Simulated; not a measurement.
# Si2Ir2Rb, r2SCAN: a self-consistent calculation at fixed positions

Program: an electronic-structure code (development build), plane waves with its own PAW datasets. The cell is a known structure type with other elements put in, then strained and with its atoms displaced. It was generated, and needn't be a real material.

## Input

Lengths are in Å, energies in eV and positions fractional. Keys for the starting density, mixing and convergence are left out.

```yaml
crystal:
  lattice:
    - [0.039972, 4.349874, -0.005216]
    - [4.305532, 0.039972, 0.004606]
    - [2.167139, 2.201279, -5.298296]
  atoms:
    - { symbol: Si, position: [0.3767, 0.438124, 0.197122] }
    - { symbol: Si, position: [0.603533, 0.642594, 0.771524] }
    - { symbol: Ir, position: [0.787847, 0.235045, 0.491218] }
    - { symbol: Ir, position: [0.281869, 0.739915, 0.492889] }
    - { symbol: Rb, position: [0.934595, 0.991371, 0.040553] }
kpoints:
  mp_grid: { grid: [5, 5, 4], shift: [0.5, 0.5, 0.5] }
magnetization:
  spin_polarized: false
scf:
  occupations: { method: fermi_dirac }
  lower_state_search: "off"
hamiltonian:
  pseudopotentials: { kind: paw }
  xc: r2scan
basis:
  ecutwfc: 500
```

## Result

- Free energy: -28452.8106 eV per cell, -5690.5621 eV per atom (its zero depends on the PAW datasets)
- Energy extrapolated to zero smearing: -28452.7709 eV per cell
- Valence electrons: 51
- k-points at the start of the run: 50
- Spin: not polarised

Electrons near each atom are the smooth valence density's integral over a sphere (radii in Å: Si 1.40, Ir 1.40, Rb 1.40). The spheres may overlap, only waves up to 11 Å⁻¹ are summed, and the values aren't ionic charges.

| Atom | Electrons |
|---|---|
| Si 1 | 3.49 |
| Si 2 | 3.50 |
| Ir 3 | 15.83 |
| Ir 4 | 15.82 |
| Rb 5 | 7.62 |

Long-wave Fourier components of the smooth valence density, as its integral over the cell times exp(-iG·r), in electrons:

| h k l | d, Å | Re | Im |
|---|---|---|---|
| 0 0 1 | 5.298 | -20.7 | -3.00 |
| 1 0 1 | 4.027 | 2.17 | 0.45 |
| 1 0 0 | 4.020 | 2.75 | 1.96 |
| 0 1 0 | 3.991 | 3.05 | 1.07 |
| 0 1 1 | 3.985 | 2.12 | -0.72 |
| 1 1 1 | 3.088 | -13.9 | 2.52 |
| 1 -1 0 | 3.032 | -13.2 | 8.14 |
| 1 0 2 | 2.745 | 4.38 | -0.20 |
| 1 0 -1 | 2.739 | 3.17 | 2.34 |
| 0 1 -1 | 2.733 | 3.84 | 0.87 |
| 0 1 2 | 2.728 | 4.38 | -1.53 |
| 1 1 2 | 2.668 | 21.3 | -0.84 |
| 1 1 0 | 2.668 | 20.8 | -0.96 |
| 0 0 2 | 2.649 | 19.0 | -0.18 |

This state isn't known to be the ground state.
